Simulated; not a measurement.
# Ga4Ni2Y2, r2SCAN: a self-consistent calculation at fixed positions

Program: an electronic-structure code (development build), plane waves with its own PAW datasets. The cell is strained, with displaced atoms. It was generated, and needn't be a real material.

## Input

Lengths are in Å, energies in eV and positions fractional. Keys for the starting density, mixing and convergence are left out.

```yaml
crystal:
  lattice:
    - [4.075127, -0.003802, -0.02026]
    - [2.042189, -4.874211, -0.031652]
    - [0.032466, -0.028354, -6.539584]
  atoms:
    - { symbol: Ga, position: [0.343523, 0.313918, 0.971512] }
    - { symbol: Ga, position: [0.63956, 0.681261, 0.414994] }
    - { symbol: Ga, position: [0.636738, 0.703783, 0.061742] }
    - { symbol: Ga, position: [0.310909, 0.286859, 0.540944] }
    - { symbol: Ni, position: [0.778329, 0.416405, 0.750212] }
    - { symbol: Ni, position: [0.194776, 0.609715, 0.290375] }
    - { symbol: "Y", position: [0.073356, 0.881565, 0.723137] }
    - { symbol: "Y", position: [0.954831, 0.140042, 0.260022] }
kpoints:
  mp_grid: { grid: [5, 4, 3], shift: [0.0, 0.0, 0.0] }
magnetization:
  spin_polarized: false
scf:
  occupations: { method: tetrahedron }
  lower_state_search: "off"
hamiltonian:
  pseudopotentials: { kind: paw }
  xc: r2scan
basis:
  ecutwfc: 500
```

## Result

- Free energy: -34575.0099 eV per cell, -4321.8762 eV per atom (its zero depends on the PAW datasets)
- Valence electrons: 110
- k-points at the start of the run: 31
- Spin: not polarised

Electrons near each atom are the smooth valence density's integral over a sphere (radii in Å: Ga 1.40, Ni 1.38, Y 1.40). The spheres may overlap, only waves up to 11 Å⁻¹ are summed, and the values aren't ionic charges.

| Atom | Electrons |
|---|---|
| Ga 1 | 12.20 |
| Ga 2 | 12.68 |
| Ga 3 | 12.33 |
| Ga 4 | 12.43 |
| Ni 5 | 17.90 |
| Ni 6 | 18.31 |
| Y 7 | 8.96 |
| Y 8 | 9.12 |

Long-wave Fourier components of the smooth valence density, as its integral over the cell times exp(-iG·r), in electrons:

| h k l | d, Å | Re | Im |
|---|---|---|---|
| 0 0 1 | 6.539 | -5.38 | -5.01 |
| 0 1 0 | 4.872 | -30.2 | 1.08 |
| 0 1 1 | 3.923 | 21.1 | -0.66 |
| 0 1 -1 | 3.891 | -18.8 | -2.23 |
| 1 1 0 | 3.762 | -1.84 | -5.30 |
| 1 0 0 | 3.757 | -2.60 | -2.86 |
| 1 1 1 | 3.279 | 10.1 | 1.07 |
| 0 0 2 | 3.270 | -9.22 | 6.13 |
| 1 0 1 | 3.266 | -17.5 | 5.86 |
| 1 0 -1 | 3.249 | 8.03 | 3.89 |
| 1 1 -1 | 3.243 | -12.6 | -2.96 |
| 0 1 2 | 2.726 | 0.55 | -12.5 |
| 0 1 -2 | 2.704 | 10.5 | 2.16 |
| 1 2 0 | 2.542 | 12.8 | 5.59 |

This state isn't known to be the ground state.
